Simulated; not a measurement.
# K2Sn2Sb2, PBE: a self-consistent calculation at fixed positions

Program: an electronic-structure code (development build), plane waves with its own PAW datasets. The cell is strained, with displaced atoms. It was generated, and needn't be a real material.

## Input

Lengths are in Å, energies in eV and positions fractional. Keys for the starting density, mixing and convergence are left out.

```yaml
crystal:
  lattice:
    - [2.153526, 3.675634, -0.088062]
    - [-2.386947, 3.810399, -0.09507]
    - [0.021172, -0.319406, 13.584467]
  atoms:
    - { symbol: K, position: [0.356508, 0.30161, 0.700955] }
    - { symbol: K, position: [0.705477, 0.640047, 0.202426] }
    - { symbol: Sn, position: [0.965892, 0.999825, 0.994163] }
    - { symbol: Sn, position: [0.99929, 0.007137, 0.498001] }
    - { symbol: Sb, position: [0.336528, 0.325806, 0.389392] }
    - { symbol: Sb, position: [0.673689, 0.6992, 0.885449] }
kpoints:
  mp_grid: { grid: [5, 5, 2], shift: [0.0, 0.5, 0.5] }
magnetization:
  spin_polarized: false
scf:
  occupations: { method: fermi_dirac }
  lower_state_search: "off"
hamiltonian:
  pseudopotentials: { kind: paw }
  xc: pbe
basis:
  ecutwfc: 420
```

## Result

- Free energy: -28094.5450 eV per cell, -4682.4242 eV per atom (its zero depends on the PAW datasets)
- Energy extrapolated to zero smearing: -28094.5425 eV per cell
- Valence electrons: 76
- k-points at the start of the run: 25
- Spin: not polarised

Electrons near each atom are the smooth valence density's integral over a sphere (radii in Å: K 1.40, Sn 1.40, Sb 1.40). The spheres may overlap, only waves up to 11 Å⁻¹ are summed, and the values aren't ionic charges.

| Atom | Electrons |
|---|---|
| K 1 | 7.83 |
| K 2 | 7.82 |
| Sn 3 | 12.22 |
| Sn 4 | 12.18 |
| Sb 5 | 13.11 |
| Sb 6 | 13.16 |

Long-wave Fourier components of the smooth valence density, as its integral over the cell times exp(-iG·r), in electrons:

| h k l | d, Å | Re | Im |
|---|---|---|---|
| 0 0 1 | 13.573 | -0.32 | 0.58 |
| 0 0 2 | 6.786 | 16.1 | 18.8 |
| 0 0 3 | 4.524 | -0.67 | 0.46 |
| 0 1 0 | 3.985 | 5.75 | -0.92 |
| 0 1 -1 | 3.851 | 3.54 | 15.4 |
| 0 1 1 | 3.796 | -2.15 | 21.3 |
| 1 0 0 | 3.776 | 3.51 | 3.45 |
| 1 1 0 | 3.735 | -0.34 | 3.07 |
| 1 0 -1 | 3.660 | 2.92 | 20.2 |
| 1 1 -1 | 3.646 | -2.62 | -11.9 |
| 1 0 1 | 3.616 | -1.07 | 17.1 |
| 1 1 1 | 3.558 | -0.35 | -13.6 |
| 0 1 -2 | 3.476 | 22.8 | 3.76 |
| 0 1 2 | 3.397 | 19.8 | -3.68 |

This state isn't known to be the ground state.
